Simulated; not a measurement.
# SrTl, a composed functional: a self-consistent calculation at fixed positions

Program: an electronic-structure code (development build), plane waves with its own PAW datasets. The cell matches entry 1527197 of the Crystallography Open Database, at 1.009 times its volume per atom.

## Input

Lengths are in Å, energies in eV and positions fractional. Keys for the starting density, mixing and convergence are left out.

```yaml
crystal:
  lattice:
    - [4.050114, 0.0, 0.0]
    - [0.0, 4.050114, 0.0]
    - [0.0, 0.0, 4.050114]
  atoms:
    - { symbol: Sr, position: [0.0, 0.0, 0.0] }
    - { symbol: Tl, position: [0.5, 0.5, 0.5] }
kpoints:
  mp_grid: { grid: [3, 3, 3], shift: [0, 0, 0] }
magnetization:
  spin_polarized: false
scf:
  occupations: { method: fermi_dirac, width: 0.129 }
hamiltonian:
  pseudopotentials: { kind: paw }
  xc: { exchange: pbesol, correlation: pbesol, exx: { coeff: 0.304 } }
basis:
  ecutwfc: 420
```

## Result

The hybrid ran on the mesh above. Its free energy and density were then corrected to a 5×5×5 mesh, by adding the change that a PBEsol run showed between the two meshes.

- Free energy: -14860.2077 eV per cell, -7430.1038 eV per atom (its zero depends on the PAW datasets)
- Valence electrons: 23
- k-points at the start of the run: 4
- Spin: not polarised

Electrons near each atom are the smooth valence density's integral over a sphere (radii in Å: Sr 1.40, Tl 1.40). The spheres may overlap, only waves up to 11 Å⁻¹ are summed, and the values aren't ionic charges.

| Atom | Electrons |
|---|---|
| Sr 1 | 8.01 |
| Tl 2 | 11.31 |

Long-wave Fourier components of the smooth valence density, as its integral over the cell times exp(-iG·r), in electrons:

| h k l | d, Å | Re | Im |
|---|---|---|---|
| 0 0 1 | 4.050 | -2.89 | 0.00 |
| 0 1 0 | 4.050 | -2.89 | 0.00 |
| 1 0 0 | 4.050 | -2.89 | 0.00 |
| 0 1 1 | 2.864 | 10.8 | 0.00 |
| 0 1 -1 | 2.864 | 10.8 | 0.00 |
| 1 0 1 | 2.864 | 10.8 | 0.00 |
| 1 0 -1 | 2.864 | 10.8 | 0.00 |
| 1 1 0 | 2.864 | 10.8 | 0.00 |
| 1 -1 0 | 2.864 | 10.8 | 0.00 |
| 1 1 1 | 2.338 | -1.63 | 0.00 |
| 1 1 -1 | 2.338 | -1.63 | 0.00 |
| 1 -1 1 | 2.338 | -1.63 | 0.00 |
| 1 -1 -1 | 2.338 | -1.63 | 0.00 |
| 0 0 2 | 2.025 | 6.29 | 0.00 |

A later search on this cell and these settings reached a state 10 meV per atom lower, so the state above isn't the ground state.
